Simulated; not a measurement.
# Cs2PdC2, PBE with spin-orbit coupling: a self-consistent calculation at fixed positions

Program: an electronic-structure code (development build), plane waves with its own PAW datasets. The cell matches entry 1526416 of the Crystallography Open Database, at 1.011 times its volume per atom.

## Input

Lengths are in Å, energies in eV and positions fractional. Keys for the starting density, mixing and convergence are left out.

```yaml
crystal:
  lattice:
    - [2.822079, 4.887983, 0.0]
    - [-2.822079, 4.887983, 0.0]
    - [0.0, 0.0, 5.316965]
  atoms:
    - { symbol: Cs, position: [0.3333, 0.3334, 0.2736] }
    - { symbol: Cs, position: [0.6667, 0.6666, 0.7264] }
    - { symbol: Pd, position: [0.0, 0.0, 0.0], spin: 1, spin_axis: [0.0, 0.0, 1.0] }
    - { symbol: C, position: [0.0, 0.0, 0.3811] }
    - { symbol: C, position: [0.0, 0.0, 0.6189] }
kpoints:
  mp_grid: { grid: [4, 4, 4], shift: [0.0, 0.0, 0.0] }
magnetization:
  noncollinear: true
  spin_orbit: true
scf:
  occupations: { method: gaussian, width: 0.1187 }
hamiltonian:
  pseudopotentials: { kind: paw_fr }
  xc: pbe
basis:
  ecutwfc: 420
```

## Result

- Free energy: -18826.7041 eV per cell, -3765.3408 eV per atom (its zero depends on the PAW datasets)
- Energy extrapolated to zero smearing: -18826.7041 eV per cell
- Valence electrons: 44
- k-points at the start of the run: 24
- Spin: spinor wavefunctions, with every site's spin moment under 0.01 μB

Electrons near each atom are the smooth valence density's integral over a sphere (radii in Å: Cs 1.40, Pd 1.40, C 1.06). The spheres may overlap, only waves up to 11 Å⁻¹ are summed, and the values aren't ionic charges.

| Atom | Electrons |
|---|---|
| Cs 1 | 6.70 |
| Cs 2 | 6.70 |
| Pd 3 | 17.51 |
| C 4 | 4.26 |
| C 5 | 4.26 |

Long-wave Fourier components of the smooth valence density, as its integral over the cell times exp(-iG·r), in electrons:

| h k l | d, Å | Re | Im |
|---|---|---|---|
| 0 0 1 | 5.317 | 8.77 | 0.00 |
| 0 1 0 | 4.888 | 16.3 | 0.00 |
| 1 0 0 | 4.888 | 16.3 | 0.00 |
| 1 1 0 | 4.888 | 16.3 | 0.00 |
| 0 1 1 | 3.598 | 2.68 | 0.00 |
| 0 1 -1 | 3.598 | 16.8 | 0.00 |
| 1 0 1 | 3.598 | 2.68 | 0.00 |
| 1 0 -1 | 3.598 | 16.8 | 0.00 |
| 1 1 1 | 3.598 | 16.8 | 0.00 |
| 1 1 -1 | 3.598 | 2.68 | 0.00 |
| 1 -1 0 | 2.822 | 20.5 | 0.00 |
| 1 2 0 | 2.822 | 20.5 | 0.00 |
| 2 1 0 | 2.822 | 20.5 | 0.00 |
| 0 0 2 | 2.659 | 6.60 | 0.00 |

This state isn't known to be the ground state.
